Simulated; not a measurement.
# Sn2Sc2Co4Sb2Cd2Ag2, r2SCAN: a self-consistent calculation at fixed positions

Program: an electronic-structure code (development build), plane waves with its own PAW datasets. The cell is a stack of two films. It was generated, and needn't be a real material.

## Input

Lengths are in Å, energies in eV and positions fractional. Keys for the starting density, mixing and convergence are left out.

```yaml
crystal:
  lattice:
    - [4.387763, 0.049889, -0.047135]
    - [2.150677, -3.945035, -0.096419]
    - [-0.158716, 0.283262, 14.787733]
  atoms:
    - { symbol: Sn, position: [0.027203, 0.50671, 0.033201] }
    - { symbol: Sn, position: [0.386553, 0.82015, 0.274827] }
    - { symbol: Sc, position: [0.722071, 0.169724, 0.141751] }
    - { symbol: Sc, position: [0.023886, 0.543625, 0.39142] }
    - { symbol: Co, position: [0.03478, 0.470517, 0.204817] }
    - { symbol: Co, position: [0.364943, 0.839799, 0.458639] }
    - { symbol: Co, position: [0.387836, 0.848143, 0.092078] }
    - { symbol: Co, position: [0.744299, 0.117318, 0.333799] }
    - { symbol: Sb, position: [0.800291, 0.325876, 0.546749] }
    - { symbol: Sb, position: [0.128308, 0.640025, 0.792913] }
    - { symbol: Cd, position: [0.418403, 0.992919, 0.676108] }
    - { symbol: Cd, position: [0.802711, 0.330541, 0.921825] }
    - { symbol: Ag, position: [0.174019, 0.607967, 0.604799] }
    - { symbol: Ag, position: [0.492237, 0.976116, 0.847141] }
kpoints:
  mp_grid: { grid: [5, 5, 2], shift: [0.0, 0.5, 0.0] }
magnetization:
  spin_polarized: false
scf:
  occupations: { method: fermi_dirac }
  lower_state_search: "off"
hamiltonian:
  pseudopotentials: { kind: paw }
  xc: r2scan
basis:
  ecutwfc: 500
```

## Result

- Free energy: -81623.5863 eV per cell, -5830.2562 eV per atom (its zero depends on the PAW datasets)
- Energy extrapolated to zero smearing: -81623.4313 eV per cell
- Valence electrons: 226
- k-points at the start of the run: 26
- Spin: not polarised

Electrons near each atom are the smooth valence density's integral over a sphere (radii in Å: Sn 1.40, Sc 1.40, Co 1.39, Sb 1.40, Cd 1.40, Ag 1.40). The spheres may overlap, only waves up to 11 Å⁻¹ are summed, and the values aren't ionic charges.

| Atom | Electrons |
|---|---|
| Sn 1 | 12.73 |
| Sn 2 | 12.42 |
| Sc 3 | 9.69 |
| Sc 4 | 9.69 |
| Co 5 | 16.67 |
| Co 6 | 16.60 |
| Co 7 | 16.63 |
| Co 8 | 16.59 |
| Sb 9 | 13.32 |
| Sb 10 | 13.24 |
| Cd 11 | 18.88 |
| Cd 12 | 19.10 |
| Ag 13 | 18.39 |
| Ag 14 | 18.34 |

Long-wave Fourier components of the smooth valence density, as its integral over the cell times exp(-iG·r), in electrons:

| h k l | d, Å | Re | Im |
|---|---|---|---|
| 0 0 1 | 14.777 | -1.89 | -3.66 |
| 0 0 2 | 7.389 | -4.37 | -3.14 |
| 0 0 3 | 4.926 | -6.37 | 9.84 |
| 0 1 0 | 3.967 | 2.29 | 13.6 |
| 1 0 0 | 3.876 | -4.01 | -14.7 |
| 0 1 -1 | 3.868 | -2.04 | -16.4 |
| 1 1 0 | 3.802 | -13.2 | -21.0 |
| 0 1 1 | 3.796 | -8.28 | -6.87 |
| 1 0 -1 | 3.750 | -9.10 | 26.1 |
| 1 0 1 | 3.748 | 16.3 | 1.55 |
| 1 1 -1 | 3.716 | -8.03 | 0.90 |
| 0 0 4 | 3.694 | -27.7 | -10.6 |
| 1 1 1 | 3.649 | -20.1 | -19.3 |
| 0 1 -2 | 3.552 | -26.8 | -17.3 |

This state isn't known to be the ground state.
